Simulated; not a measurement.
# Cu4BePr, a composed functional: a self-consistent calculation at fixed positions

Program: an electronic-structure code (development build), plane waves with its own PAW datasets. The cell is a known structure type with other elements put in, at an estimated volume. It was generated, and needn't be a real material.

## Input

Lengths are in Å, energies in eV and positions fractional. Keys for the starting density, mixing and convergence are left out.

```yaml
crystal:
  lattice:
    - [0.0, 3.487105, 3.487105]
    - [3.487105, 0.0, 3.487105]
    - [3.487105, 3.487105, 0.0]
  atoms:
    - { symbol: Cu, position: [0.37423, 0.37423, 0.37423] }
    - { symbol: Cu, position: [0.87731, 0.37423, 0.37423] }
    - { symbol: Cu, position: [0.37423, 0.37423, 0.87731] }
    - { symbol: Cu, position: [0.37423, 0.87731, 0.37423] }
    - { symbol: Be, position: [0.0, 0.0, 0.0] }
    - { symbol: Pr, position: [0.75, 0.75, 0.75] }
kpoints:
  mp_grid: { grid: [3, 3, 3], shift: [0, 0, 0] }
magnetization:
  spin_polarized: false
scf:
  occupations: { method: gaussian, width: 0.023 }
hamiltonian:
  pseudopotentials: { kind: paw }
  xc: { exchange: pbe, correlation: pbe, exx: { coeff: 0.449 } }
basis:
  ecutwfc: 420
```

## Result

The hybrid ran on the mesh above. Its free energy and density were then corrected to a 5×5×5 mesh, by adding the change that a PBE run showed between the two meshes.

- Free energy: -33523.9716 eV per cell, -5587.3286 eV per atom (its zero depends on the PAW datasets)
- Valence electrons: 91
- Spin: not polarised

Electrons near each atom are the smooth valence density's integral over a sphere (radii in Å: Cu 1.40, Be 1.31, Pr 1.40). The spheres may overlap, only waves up to 11 Å⁻¹ are summed, and the values aren't ionic charges.

| Atom | Electrons |
|---|---|
| Cu 1 | 18.94 |
| Cu 2 | 18.94 |
| Cu 3 | 18.94 |
| Cu 4 | 18.94 |
| Be 5 | 1.47 |
| Pr 6 | 10.34 |

Long-wave Fourier components of the smooth valence density, as its integral over the cell times exp(-iG·r), in electrons:

| h k l | d, Å | Re | Im |
|---|---|---|---|
| 0 0 1 | 4.027 | -21.7 | -15.6 |
| 0 1 0 | 4.027 | -21.7 | -15.6 |
| 1 0 0 | 4.027 | -21.7 | -15.6 |
| 1 1 1 | 4.027 | -21.7 | 15.6 |
| 0 1 1 | 3.487 | -6.54 | 0.00 |
| 1 0 1 | 3.487 | -6.45 | 0.00 |
| 1 1 0 | 3.487 | -6.52 | 0.00 |
| 0 1 -1 | 2.466 | 4.13 | 0.00 |
| 1 0 -1 | 2.466 | 4.10 | 0.00 |
| 1 1 2 | 2.466 | 4.15 | 0.00 |
| 1 2 1 | 2.466 | 4.10 | 0.00 |
| 1 -1 0 | 2.466 | 4.15 | 0.00 |
| 2 1 1 | 2.466 | 4.15 | 0.00 |
| 0 1 2 | 2.103 | 16.9 | -19.5 |

This state isn't known to be the ground state.
